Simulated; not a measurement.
# Cm4O4, PBE: a self-consistent calculation at fixed positions

Program: an electronic-structure code (development build), plane waves with its own PAW datasets. The cell is strained, with displaced atoms. It was generated, and needn't be a real material.

## Input

Lengths are in Å, energies in eV and positions fractional. Keys for the starting density, mixing and convergence are left out.

```yaml
crystal:
  lattice:
    - [-4.970939, 2.486467, 2.470167]
    - [2.528258, -2.484444, 5.023888]
    - [2.501103, 2.497586, 0.020149]
  atoms:
    - { symbol: Cm, position: [0.005499, 0.022537, 0.955341] }
    - { symbol: Cm, position: [0.0046, 0.497002, 0.503149] }
    - { symbol: Cm, position: [0.498177, 0.755412, 0.303118] }
    - { symbol: Cm, position: [0.538082, 0.245759, 0.810152] }
    - { symbol: O, position: [0.255478, 0.36933, 0.130791] }
    - { symbol: O, position: [0.234602, 0.855805, 0.598682] }
    - { symbol: O, position: [0.77236, 0.121267, 0.448142] }
    - { symbol: O, position: [0.726984, 0.617841, 0.855588] }
kpoints:
  mp_grid: { grid: [3, 3, 5], shift: [0.0, 0.0, 0.5] }
magnetization:
  spin_polarized: false
scf:
  occupations: { method: fermi_dirac }
  lower_state_search: "off"
hamiltonian:
  pseudopotentials: { kind: paw }
  xc: pbe
basis:
  ecutwfc: 420
```

## Result

- Free energy: -67041.0894 eV per cell, -8380.1362 eV per atom (its zero depends on the PAW datasets)
- Energy extrapolated to zero smearing: -67040.2134 eV per cell
- Valence electrons: 96
- k-points at the start of the run: 23
- Spin: not polarised

Electrons near each atom are the smooth valence density's integral over a sphere (radii in Å: Cm 1.40, O 0.95). The spheres may overlap, only waves up to 11 Å⁻¹ are summed, and the values aren't ionic charges.

| Atom | Electrons |
|---|---|
| Cm 1 | 15.72 |
| Cm 2 | 15.60 |
| Cm 3 | 15.62 |
| Cm 4 | 15.62 |
| O 5 | 5.60 |
| O 6 | 5.62 |
| O 7 | 5.71 |
| O 8 | 5.61 |

Long-wave Fourier components of the smooth valence density, as the integral over the cell of the density times exp(-iG·r), in electrons:

| h k l | d, Å | Re | Im |
|---|---|---|---|
| 0 1 0 | 6.055 | 0.33 | -2.21 |
| 1 0 0 | 5.737 | 0.73 | 2.32 |
| 1 -1 0 | 4.581 | -3.04 | 3.31 |
| 1 1 0 | 3.844 | 3.87 | -2.51 |
| 0 0 1 | 3.383 | -2.14 | 4.58 |
| 1 0 -1 | 3.373 | 3.08 | -3.28 |
| 0 2 0 | 3.027 | -1.15 | -2.29 |
| 1 -1 -1 | 3.027 | 2.82 | -6.52 |
| 0 1 -1 | 3.006 | -1.24 | -10.9 |
| 0 1 1 | 2.903 | 19.3 | -5.40 |
| 1 -2 0 | 2.893 | 19.2 | 1.37 |
| 1 1 -1 | 2.872 | 18.4 | -1.76 |
| 2 0 0 | 2.869 | 18.9 | -5.76 |
| 2 -1 0 | 2.787 | 2.70 | 1.39 |

This state isn't known to be the ground state. Spin polarisation was switched off, and a magnetic state may lie much lower.
